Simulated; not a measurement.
# N3Ca3B, r2SCAN: a self-consistent calculation at fixed positions

Program: an electronic-structure code (development build), plane waves with its own PAW datasets. The cell matches entry 1511018 of the Crystallography Open Database, at 1.015 times its volume per atom.

## Input

Lengths are in Å, energies in eV and positions fractional. Keys for the starting density, mixing and convergence are left out.

```yaml
crystal:
  lattice:
    - [3.567268, 0.0, 0.0]
    - [0.0, 3.567268, 0.0]
    - [0.0, 0.0, 8.254948]
  atoms:
    - { symbol: "N", position: [0.0, 0.0, 0.3354] }
    - { symbol: "N", position: [0.0, 0.0, 0.6646] }
    - { symbol: Ca, position: [0.5, 0.5, 0.2778] }
    - { symbol: Ca, position: [0.5, 0.5, 0.7222] }
    - { symbol: "N", position: [0.5, 0.5, 0.0] }
    - { symbol: Ca, position: [0.0, 0.0, 0.0] }
    - { symbol: B, position: [0.0, 0.0, 0.5] }
kpoints:
  mp_grid: { grid: [5, 5, 2], shift: [0.0, 0.0, 0.0] }
magnetization:
  spin_polarized: false
scf:
  occupations: { method: fermi_dirac }
  lower_state_search: "off"
hamiltonian:
  pseudopotentials: { kind: paw }
  xc: r2scan
basis:
  ecutwfc: 500
```

## Result

- Free energy: -6784.8480 eV per cell, -969.2640 eV per atom (its zero depends on the PAW datasets)
- Energy extrapolated to zero smearing: -6784.8469 eV per cell
- Valence electrons: 48
- k-points at the start of the run: 12
- Spin: not polarised

Electrons near each atom are the smooth valence density's integral over a sphere (radii in Å: N 1.02, Ca 1.40, B 1.15). The spheres may overlap, only waves up to 11 Å⁻¹ are summed, and the values aren't ionic charges.

| Atom | Electrons |
|---|---|
| N 1 | 5.09 |
| N 2 | 5.09 |
| Ca 3 | 8.59 |
| Ca 4 | 8.59 |
| N 5 | 4.79 |
| Ca 6 | 8.55 |
| B 7 | 4.30 |

Long-wave Fourier components of the smooth valence density, as its integral over the cell times exp(-iG·r), in electrons:

| h k l | d, Å | Re | Im |
|---|---|---|---|
| 0 0 1 | 8.255 | 3.33 | 0.00 |
| 0 0 2 | 4.128 | -3.98 | 0.00 |
| 0 1 0 | 3.567 | -0.93 | 0.00 |
| 1 0 0 | 3.567 | -0.93 | 0.00 |
| 0 1 1 | 3.275 | -1.10 | 0.00 |
| 0 1 -1 | 3.275 | -1.10 | 0.00 |
| 1 0 1 | 3.275 | -1.10 | 0.00 |
| 1 0 -1 | 3.275 | -1.10 | 0.00 |
| 0 0 3 | 2.752 | 19.6 | 0.00 |
| 0 1 2 | 2.699 | 9.64 | 0.00 |
| 0 1 -2 | 2.699 | 9.64 | 0.00 |
| 1 0 2 | 2.699 | 9.64 | 0.00 |
| 1 0 -2 | 2.699 | 9.64 | 0.00 |
| 1 1 0 | 2.522 | 24.2 | 0.00 |

This state isn't known to be the ground state.
